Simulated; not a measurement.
# N2Zr2O2C2, CAM-B3LYP: a self-consistent calculation at fixed positions

Program: an electronic-structure code (development build), plane waves with its own PAW datasets. The cell is a known structure type with other elements put in, at an estimated volume. It was generated, and needn't be a real material.

## Input

Lengths are in Å, energies in eV and positions fractional. Keys for the starting density, mixing and convergence are left out.

```yaml
crystal:
  lattice:
    - [5.424174, 0.0, 0.0]
    - [0.0, 6.315154, 0.0]
    - [0.0, 0.0, 3.385525]
  atoms:
    - { symbol: "N", position: [0.7865, 0.25, 0.2211] }
    - { symbol: "N", position: [0.2135, 0.75, 0.7789] }
    - { symbol: Zr, position: [0.0, 0.0, 0.0] }
    - { symbol: Zr, position: [0.0, 0.5, 0.0] }
    - { symbol: O, position: [0.3772, 0.25, 0.4415] }
    - { symbol: O, position: [0.6228, 0.75, 0.5585] }
    - { symbol: C, position: [0.5792, 0.25, 0.3259] }
    - { symbol: C, position: [0.4208, 0.75, 0.6741] }
kpoints:
  mp_grid: { grid: [2, 2, 4], shift: [0, 0, 0] }
magnetization:
  spin_polarized: false
scf:
  occupations: { method: fermi_dirac }
hamiltonian:
  pseudopotentials: { kind: paw }
  xc: cam_b3lyp
basis:
  ecutwfc: 420
```

## Result

The hybrid ran on the mesh above. Its free energy and density were then corrected to a 4×3×5 mesh, by adding the change that a BLYP run showed between the two meshes.

- Free energy: -10802.5374 eV per cell, -1350.3172 eV per atom (its zero depends on the PAW datasets)
- Valence electrons: 54
- k-points at the start of the run: 12
- Spin: not polarised

Electrons near each atom are the smooth valence density's integral over a sphere (radii in Å: N 1.02, Zr 1.40, O 0.95, C 1.06). The spheres may overlap, only waves up to 11 Å⁻¹ are summed, and the values aren't ionic charges.

| Atom | Electrons |
|---|---|
| N 1 | 5.63 |
| N 2 | 5.63 |
| Zr 3 | 10.18 |
| Zr 4 | 10.18 |
| O 5 | 6.07 |
| O 6 | 6.07 |
| C 7 | 5.82 |
| C 8 | 5.82 |

Long-wave Fourier components of the smooth valence density, as its integral over the cell times exp(-iG·r), in electrons:

| h k l | d, Å | Re | Im |
|---|---|---|---|
| 1 0 0 | 5.424 | 7.64 | 0.00 |
| 1 1 0 | 4.115 | 3.41 | 0.00 |
| 1 -1 0 | 4.115 | -3.41 | 0.00 |
| 0 0 1 | 3.385 | 3.63 | 0.00 |
| 0 2 0 | 3.158 | -8.81 | 0.00 |
| 0 1 1 | 2.984 | -13.5 | 0.00 |
| 0 1 -1 | 2.984 | 13.5 | 0.00 |
| 1 0 1 | 2.872 | 25.0 | 0.00 |
| 1 0 -1 | 2.872 | 12.8 | 0.00 |
| 1 2 0 | 2.729 | 18.3 | 0.00 |
| 1 -2 0 | 2.729 | 18.3 | 0.00 |
| 2 0 0 | 2.712 | 7.78 | 0.00 |
| 1 1 1 | 2.614 | 9.06 | 0.00 |
| 1 1 -1 | 2.614 | 1.86 | 0.00 |

This state isn't known to be the ground state.
